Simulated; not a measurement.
# SeCu3Cl2O6, PBE: a self-consistent calculation at fixed positions

Program: an electronic-structure code (development build), plane waves with its own PAW datasets. The cell is a crystal's, with a point defect. It was generated, and needn't be a real material.

## Input

Lengths are in Å, energies in eV and positions fractional. Keys for the starting density, mixing and convergence are left out.

```yaml
crystal:
  lattice:
    - [4.467194, 3.118805, -0.021071]
    - [4.469422, -3.122006, -0.038497]
    - [2.671006, -0.020881, -7.10551]
  atoms:
    - { symbol: Se, position: [0.840148, 0.841401, 0.736759] }
    - { symbol: Cu, position: [0.005175, 0.996515, 0.997624] }
    - { symbol: Cu, position: [0.427107, 0.440265, 0.817131] }
    - { symbol: Cu, position: [0.569701, 0.566774, 0.179096] }
    - { symbol: Cl, position: [0.277623, 0.291014, 0.62874] }
    - { symbol: Cl, position: [0.71012, 0.706793, 0.372061] }
    - { symbol: O, position: [0.723351, 0.112607, 0.842424] }
    - { symbol: O, position: [0.887879, 0.281079, 0.149082] }
    - { symbol: O, position: [0.275087, 0.894433, 0.150263] }
    - { symbol: O, position: [0.107692, 0.732086, 0.84455] }
    - { symbol: O, position: [0.352232, 0.359218, 0.136044] }
    - { symbol: O, position: [0.647369, 0.644199, 0.86358] }
kpoints:
  mp_grid: { grid: [4, 4, 3], shift: [0.0, 0.0, 0.0] }
magnetization:
  spin_polarized: false
scf:
  occupations: { method: fermi_dirac }
  lower_state_search: "off"
hamiltonian:
  pseudopotentials: { kind: paw }
  xc: pbe
total_charge: -1
basis:
  ecutwfc: 420
```

## Result

- Free energy: -30890.5453 eV per cell, -2574.2121 eV per atom (its zero depends on the PAW datasets)
- Energy extrapolated to zero smearing: -30890.3702 eV per cell
- Valence electrons: 124
- k-points at the start of the run: 26
- Spin: not polarised

Electrons near each atom are the smooth valence density's integral over a sphere (radii in Å: Se 1.40, Cu 1.40, Cl 1.28, O 0.95). The spheres may overlap, only waves up to 11 Å⁻¹ are summed, and the values aren't ionic charges.

| Atom | Electrons |
|---|---|
| Se 1 | 16.79 |
| Cu 2 | 18.75 |
| Cu 3 | 18.80 |
| Cu 4 | 18.88 |
| Cl 5 | 6.22 |
| Cl 6 | 6.20 |
| O 7 | 5.77 |
| O 8 | 5.41 |
| O 9 | 5.41 |
| O 10 | 5.80 |
| O 11 | 5.32 |
| O 12 | 5.81 |

Long-wave Fourier components of the smooth valence density, as its integral over the cell times exp(-iG·r), in electrons:

| h k l | d, Å | Re | Im |
|---|---|---|---|
| 0 0 1 | 7.088 | 43.5 | 15.0 |
| 1 0 0 | 5.001 | -8.62 | 10.3 |
| 0 1 0 | 4.994 | -9.93 | 12.1 |
| 0 1 1 | 4.582 | 3.22 | 6.97 |
| 1 0 1 | 4.562 | 4.51 | 5.99 |
| 1 1 1 | 4.338 | -7.74 | -6.07 |
| 1 1 0 | 4.172 | 31.4 | 10.3 |
| 1 0 -1 | 3.733 | 4.37 | -8.19 |
| 0 1 -1 | 3.717 | 5.39 | -6.79 |
| 0 0 2 | 3.544 | -24.4 | -2.08 |
| 1 1 2 | 3.359 | -13.7 | -9.67 |
| 0 1 2 | 3.245 | 18.1 | -9.23 |
| 1 0 2 | 3.229 | 18.9 | -9.82 |
| 1 1 -1 | 3.138 | 69.9 | 2.15 |

This state isn't known to be the ground state.
